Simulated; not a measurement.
# In2Pr2Si2, a composed functional: a self-consistent calculation at fixed positions

Program: an electronic-structure code (development build), plane waves with its own PAW datasets. The cell is a known structure type with other elements put in, at an estimated volume. It was generated, and needn't be a real material.

## Input

Lengths are in Å, energies in eV and positions fractional. Keys for the starting density, mixing and convergence are left out.

```yaml
crystal:
  lattice:
    - [4.322616, 0.0, 0.0]
    - [0.0, 4.322616, 0.0]
    - [0.0, 0.0, 8.265152]
  atoms:
    - { symbol: In, position: [0.75, 0.25, 0.0] }
    - { symbol: In, position: [0.25, 0.75, 0.0] }
    - { symbol: Pr, position: [0.25, 0.25, 0.65] }
    - { symbol: Pr, position: [0.75, 0.75, 0.35] }
    - { symbol: Si, position: [0.25, 0.25, 0.222] }
    - { symbol: Si, position: [0.75, 0.75, 0.778] }
kpoints:
  mp_grid: { grid: [4, 4, 2], shift: [0.0, 0.0, 0.5] }
magnetization:
  spin_polarized: false
scf:
  occupations: { method: fermi_dirac, width: 0.0781 }
  lower_state_search: "off"
hamiltonian:
  pseudopotentials: { kind: paw }
  xc: { exchange: pbe, correlation: vwn5 }
basis:
  ecutwfc: 420
```

## Result

- Free energy: -26612.8179 eV per cell, -4435.4696 eV per atom (its zero depends on the PAW datasets)
- Energy extrapolated to zero smearing: -26612.4797 eV per cell
- Valence electrons: 60
- k-points at the start of the run: 6
- Spin: not polarised

Electrons near each atom are the smooth valence density's integral over a sphere (radii in Å: In 1.40, Pr 1.40, Si 1.40). The spheres may overlap, only waves up to 11 Å⁻¹ are summed, and the values aren't ionic charges.

| Atom | Electrons |
|---|---|
| In 1 | 11.60 |
| In 2 | 11.60 |
| Pr 3 | 10.41 |
| Pr 4 | 10.41 |
| Si 5 | 3.22 |
| Si 6 | 3.22 |

Long-wave Fourier components of the smooth valence density, as its integral over the cell times exp(-iG·r), in electrons:

| h k l | d, Å | Re | Im |
|---|---|---|---|
| 0 0 1 | 8.265 | 11.6 | 0.00 |
| 0 0 2 | 4.133 | 9.98 | 0.00 |
| 0 1 1 | 3.830 | 8.33 | 0.00 |
| 0 1 -1 | 3.830 | -8.33 | 0.00 |
| 1 0 1 | 3.830 | 8.33 | 0.00 |
| 1 0 -1 | 3.830 | -8.33 | 0.00 |
| 1 1 0 | 3.057 | 1.73 | 0.00 |
| 1 -1 0 | 3.057 | -1.73 | 0.00 |
| 0 1 2 | 2.987 | -11.4 | 0.00 |
| 0 1 -2 | 2.987 | 11.4 | 0.00 |
| 1 0 2 | 2.987 | -11.4 | 0.00 |
| 1 0 -2 | 2.987 | 11.4 | 0.00 |
| 1 1 1 | 2.867 | 20.4 | 0.00 |
| 1 1 -1 | 2.867 | 20.4 | 0.00 |

This state isn't known to be the ground state.
